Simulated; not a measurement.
# AuAgCs2Cl6, r2SCAN: a self-consistent calculation at fixed positions

Program: an electronic-structure code (development build), plane waves with its own PAW datasets. The cell is strained, with displaced atoms. It was generated, and needn't be a real material.

## Input

Lengths are in Å, energies in eV and positions fractional. Keys for the starting density, mixing and convergence are left out.

```yaml
crystal:
  lattice:
    - [-0.053552, 7.396247, 0.007578]
    - [7.46383, -0.053552, 0.013747]
    - [3.694885, 3.665695, -5.544406]
  atoms:
    - { symbol: Au, position: [0.99708, 0.005056, 0.99798] }
    - { symbol: Ag, position: [0.507329, 0.485034, 0.014705] }
    - { symbol: Cs, position: [0.745938, 0.267127, 0.490185] }
    - { symbol: Cs, position: [0.241267, 0.742318, 0.486125] }
    - { symbol: Cl, position: [0.292823, 0.271883, 0.422851] }
    - { symbol: Cl, position: [0.682501, 0.721717, 0.588362] }
    - { symbol: Cl, position: [0.206576, 0.209003, 0.006525] }
    - { symbol: Cl, position: [0.207927, 0.793205, 0.005346] }
    - { symbol: Cl, position: [0.806505, 0.803893, 0.951886] }
    - { symbol: Cl, position: [0.780129, 0.215172, 0.002525] }
kpoints:
  mp_grid: { grid: [3, 3, 3], shift: [0.0, 0.0, 0.5] }
magnetization:
  spin_polarized: false
scf:
  occupations: { method: fermi_dirac, width: 0.0549 }
  lower_state_search: "off"
hamiltonian:
  pseudopotentials: { kind: paw }
  xc: r2scan
basis:
  ecutwfc: 500
```

## Result

- Free energy: -38653.2623 eV per cell, -3865.3262 eV per atom (its zero depends on the PAW datasets)
- Energy extrapolated to zero smearing: -38653.2623 eV per cell
- Valence electrons: 98
- k-points at the start of the run: 14
- Spin: not polarised

Electrons near each atom are the smooth valence density's integral over a sphere (radii in Å: Au 1.40, Ag 1.40, Cs 1.40, Cl 1.28). The spheres may overlap, only waves up to 11 Å⁻¹ are summed, and the values aren't ionic charges.

| Atom | Electrons |
|---|---|
| Au 1 | 18.18 |
| Ag 2 | 18.07 |
| Cs 3 | 6.67 |
| Cs 4 | 6.67 |
| Cl 5 | 6.28 |
| Cl 6 | 6.23 |
| Cl 7 | 6.32 |
| Cl 8 | 6.29 |
| Cl 9 | 6.26 |
| Cl 10 | 6.29 |

Long-wave Fourier components of the smooth valence density, as the integral over the cell of the density times exp(-iG·r), in electrons:

| h k l | d, Å | Re | Im |
|---|---|---|---|
| 0 1 0 | 6.206 | 3.19 | -2.32 |
| 0 1 1 | 6.185 | 1.01 | -0.24 |
| 1 0 0 | 6.162 | 2.09 | 0.73 |
| 1 0 1 | 6.151 | 1.60 | 2.90 |
| 0 0 1 | 5.555 | 32.8 | -0.69 |
| 1 -1 0 | 5.292 | 32.6 | -2.33 |
| 1 1 1 | 5.216 | 32.7 | -1.68 |
| 1 -1 1 | 3.834 | 28.5 | -0.57 |
| 1 -1 -1 | 3.829 | 30.8 | -2.76 |
| 1 1 0 | 3.810 | 30.5 | 0.53 |
| 1 1 2 | 3.795 | 29.0 | -2.59 |
| 0 2 1 | 3.732 | 29.1 | 1.07 |
| 2 0 1 | 3.698 | 28.6 | -0.40 |
| 0 1 -1 | 3.322 | 10.2 | -3.46 |

This state isn't known to be the ground state.
